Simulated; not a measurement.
# P2Sc2, PBEsol: a self-consistent calculation at fixed positions

Program: an electronic-structure code (development build), plane waves with its own PAW datasets. The cell is strained, with displaced atoms. It was generated, and needn't be a real material.

## Input

Lengths are in Å, energies in eV and positions fractional. Keys for the starting density, mixing and convergence are left out.

```yaml
crystal:
  lattice:
    - [-2.701911, 5.37577, 2.695467]
    - [2.670778, -0.01686, 2.698054]
    - [2.654482, 2.664453, -0.000564]
  atoms:
    - { symbol: P, position: [0.229933, 0.86173, 0.48497] }
    - { symbol: P, position: [0.803333, 0.270916, 0.522445] }
    - { symbol: Sc, position: [0.968491, 0.917306, 0.082903] }
    - { symbol: Sc, position: [0.495577, 0.533743, 0.985104] }
kpoints:
  mp_grid: { grid: [3, 6, 6], shift: [0.0, 0.0, 0.5] }
magnetization:
  spin_polarized: false
scf:
  occupations: { method: fermi_dirac }
  lower_state_search: "off"
hamiltonian:
  pseudopotentials: { kind: paw }
  xc: pbesol
basis:
  ecutwfc: 420
```

## Result

- Free energy: -5707.2341 eV per cell, -1426.8085 eV per atom (its zero depends on the PAW datasets)
- Energy extrapolated to zero smearing: -5707.2288 eV per cell
- Valence electrons: 32
- k-points at the start of the run: 54
- Spin: not polarised

Electrons near each atom are the smooth valence density's integral over a sphere (radii in Å: P 1.39, Sc 1.40). The spheres may overlap, only waves up to 11 Å⁻¹ are summed, and the values aren't ionic charges.

| Atom | Electrons |
|---|---|
| P 1 | 4.60 |
| P 2 | 4.82 |
| Sc 3 | 10.01 |
| Sc 4 | 9.43 |

Long-wave Fourier components of the smooth valence density, as the integral over the cell of the density times exp(-iG·r), in electrons:

| h k l | d, Å | Re | Im |
|---|---|---|---|
| 1 0 0 | 6.218 | 1.72 | 1.38 |
| 0 1 0 | 3.253 | 0.43 | 4.28 |
| 1 0 1 | 3.223 | -1.67 | -2.79 |
| 0 1 1 | 3.214 | -0.49 | 1.09 |
| 1 -1 0 | 3.111 | 9.18 | -1.65 |
| 2 0 0 | 3.109 | 8.96 | 3.70 |
| 0 0 1 | 3.086 | 8.15 | -2.56 |
| 1 1 1 | 3.085 | 9.46 | 2.79 |
| 1 1 0 | 2.698 | 12.2 | 1.32 |
| 2 0 1 | 2.680 | 13.5 | -0.44 |
| 1 -1 -1 | 2.670 | 13.6 | 2.78 |
| 2 -1 0 | 2.470 | -1.22 | -2.40 |
| 2 1 1 | 2.461 | -0.83 | 2.69 |
| 1 0 -1 | 2.458 | -1.46 | 3.80 |

This state isn't known to be the ground state.
